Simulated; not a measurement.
# Na2Fe2O4, PBE +U: a self-consistent calculation at fixed positions

Program: an electronic-structure code (development build), plane waves with its own PAW datasets. The cell matches entry 1010644 of the Crystallography Open Database, at 0.975 times its volume per atom.

## Input

Lengths are in Å, energies in eV and positions fractional. Keys for the starting density, mixing and convergence are left out.

```yaml
crystal:
  lattice:
    - [5.54340104, 0.0, 0.0]
    - [9.47019163, 5.76476024, 0.0]
    - [4.73509581, 1.32785776, 2.55830437]
  atoms:
    - { symbol: Na, position: [0.0, 0.0, 0.0] }
    - { symbol: Na, position: [0.0, 0.5, 0.0] }
    - { symbol: Fe, position: [0.5, 0.25, 0.5] }
    - { symbol: Fe, position: [0.5, 0.75, 0.5] }
    - { symbol: O, position: [0.222, 0.111, 0.222] }
    - { symbol: O, position: [0.222, 0.611, 0.222] }
    - { symbol: O, position: [0.778, 0.389, 0.778] }
    - { symbol: O, position: [0.778, 0.889, 0.778] }
kpoints:
  mp_grid: { grid: [7, 4, 7], shift: [0.0, 0.0, 0.0] }
magnetization:
  spin_polarized: true
scf:
  occupations: { method: fermi_dirac, width: 0.0144 }
hamiltonian:
  pseudopotentials: { kind: paw }
  xc: pbe
  hubbard:
    projectors: all-electron-ortho-atomic
    sites:
      - { species: Fe, l: d, u_eff: 4.79 }
      - { species: O, l: p, u_eff: 5.06 }
basis:
  ecutwfc: 420
```

## Result

- Free energy: -14193.0040 eV per cell, -1774.1255 eV per atom (its zero depends on the PAW datasets)
- Energy extrapolated to zero smearing: -14193.0040 eV per cell
- Valence electrons: 74
- k-points at the start of the run: 99 (the crystal's symmetry wasn't imposed)
- Spin: collinear
- Total spin moment of the cell: about 0.0 μB

Electrons near each atom are the smooth valence density's integral over a sphere (radii in Å: Na 1.40, Fe 1.40, O 0.95). The spheres may overlap, only waves up to 11 Å⁻¹ are summed, and the values aren't ionic charges. The spin moments are the program's own, from other spheres that don't overlap.

| Atom | Electrons | Spin moment, μB |
|---|---|---|
| Na 1 | 8.43 | 0.00 |
| Na 2 | 8.43 | 0.00 |
| Fe 3 | 16.43 | 3.99 |
| Fe 4 | 16.43 | -3.99 |
| O 5 | 5.89 | 0.08 |
| O 6 | 5.89 | -0.08 |
| O 7 | 5.89 | 0.08 |
| O 8 | 5.89 | -0.08 |

Long-wave Fourier components of the smooth valence density, as its integral over the cell times exp(-iG·r), in electrons:

| h k l | d, Å | Re | Im |
|---|---|---|---|
| 1 2 1 | 5.267 | -23.2 | 0.00 |
| 2 4 2 | 2.634 | 24.7 | 0.00 |
| 1 0 0 | 2.558 | -4.86 | 0.00 |
| 0 0 1 | 2.558 | -4.86 | 0.00 |
| 0 2 0 | 2.558 | -4.86 | 0.00 |
| 0 2 1 | 2.463 | 17.0 | 0.00 |
| 1 2 0 | 2.463 | 17.0 | 0.00 |
| 1 0 1 | 2.463 | 17.0 | 0.00 |
| 2 2 1 | 2.167 | 39.7 | 0.00 |
| 1 2 2 | 2.167 | 39.7 | 0.00 |
| 1 4 1 | 2.167 | 39.7 | 0.00 |
| 2 4 1 | 2.004 | 3.50 | 0.00 |
| 2 2 2 | 2.004 | 3.50 | 0.00 |
| 1 4 2 | 2.004 | 3.50 | 0.00 |

This state isn't known to be the ground state.
